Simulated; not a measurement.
# NiAgMg2, r2SCAN: a self-consistent calculation at fixed positions

Program: an electronic-structure code (development build), plane waves with its own PAW datasets. The cell is a known structure type with other elements put in, then strained and with its atoms displaced. It was generated, and needn't be a real material.

## Input

Lengths are in Å, energies in eV and positions fractional. Keys for the starting density, mixing and convergence are left out.

```yaml
crystal:
  lattice:
    - [3.215879, -0.00698, -0.026711]
    - [-1.613985, 2.774687, 0.024789]
    - [-0.051621, -1.819953, 6.643941]
  atoms:
    - { symbol: Ni, position: [0.53596, 0.063814, 0.521157] }
    - { symbol: Ag, position: [0.018487, 0.045438, 0.010069] }
    - { symbol: Mg, position: [0.126667, 0.227505, 0.343692] }
    - { symbol: Mg, position: [0.853147, 0.781336, 0.670025] }
kpoints:
  mp_grid: { grid: [7, 7, 3], shift: [0.0, 0.0, 0.0] }
magnetization:
  spin_polarized: false
scf:
  occupations: { method: fermi_dirac }
  lower_state_search: "off"
hamiltonian:
  pseudopotentials: { kind: paw }
  xc: r2scan
basis:
  ecutwfc: 500
```

## Result

- Free energy: -17296.7636 eV per cell, -4324.1909 eV per atom (its zero depends on the PAW datasets)
- Energy extrapolated to zero smearing: -17296.7426 eV per cell
- Valence electrons: 57
- k-points at the start of the run: 74
- Spin: not polarised

Electrons near each atom are the smooth valence density's integral over a sphere (radii in Å: Ni 1.38, Ag 1.40, Mg 1.40). The spheres may overlap, only waves up to 11 Å⁻¹ are summed, and the values aren't ionic charges.

| Atom | Electrons |
|---|---|
| Ni 1 | 18.40 |
| Ag 2 | 18.14 |
| Mg 3 | 9.96 |
| Mg 4 | 10.31 |

Long-wave Fourier components of the smooth valence density, as its integral over the cell times exp(-iG·r), in electrons:

| h k l | d, Å | Re | Im |
|---|---|---|---|
| 0 0 1 | 6.651 | -8.98 | 1.56 |
| 0 0 2 | 3.325 | 20.6 | -4.91 |
| 1 -1 0 | 2.767 | 10.3 | 0.77 |
| 1 0 0 | 2.746 | 7.76 | 2.15 |
| 0 1 -1 | 2.742 | 9.09 | 1.07 |
| 1 0 -1 | 2.682 | 28.5 | -1.38 |
| 0 1 0 | 2.676 | 25.2 | -8.37 |
| 1 -1 1 | 2.671 | 24.3 | 1.75 |
| 1 -1 -1 | 2.452 | 10.7 | 4.63 |
| 1 0 1 | 2.415 | 9.03 | -6.38 |
| 0 1 -2 | 2.414 | 10.2 | -3.99 |
| 1 0 -2 | 2.290 | -13.7 | -2.14 |
| 0 1 1 | 2.285 | -12.2 | 3.37 |
| 1 -1 2 | 2.265 | -12.2 | 1.40 |

This state isn't known to be the ground state.
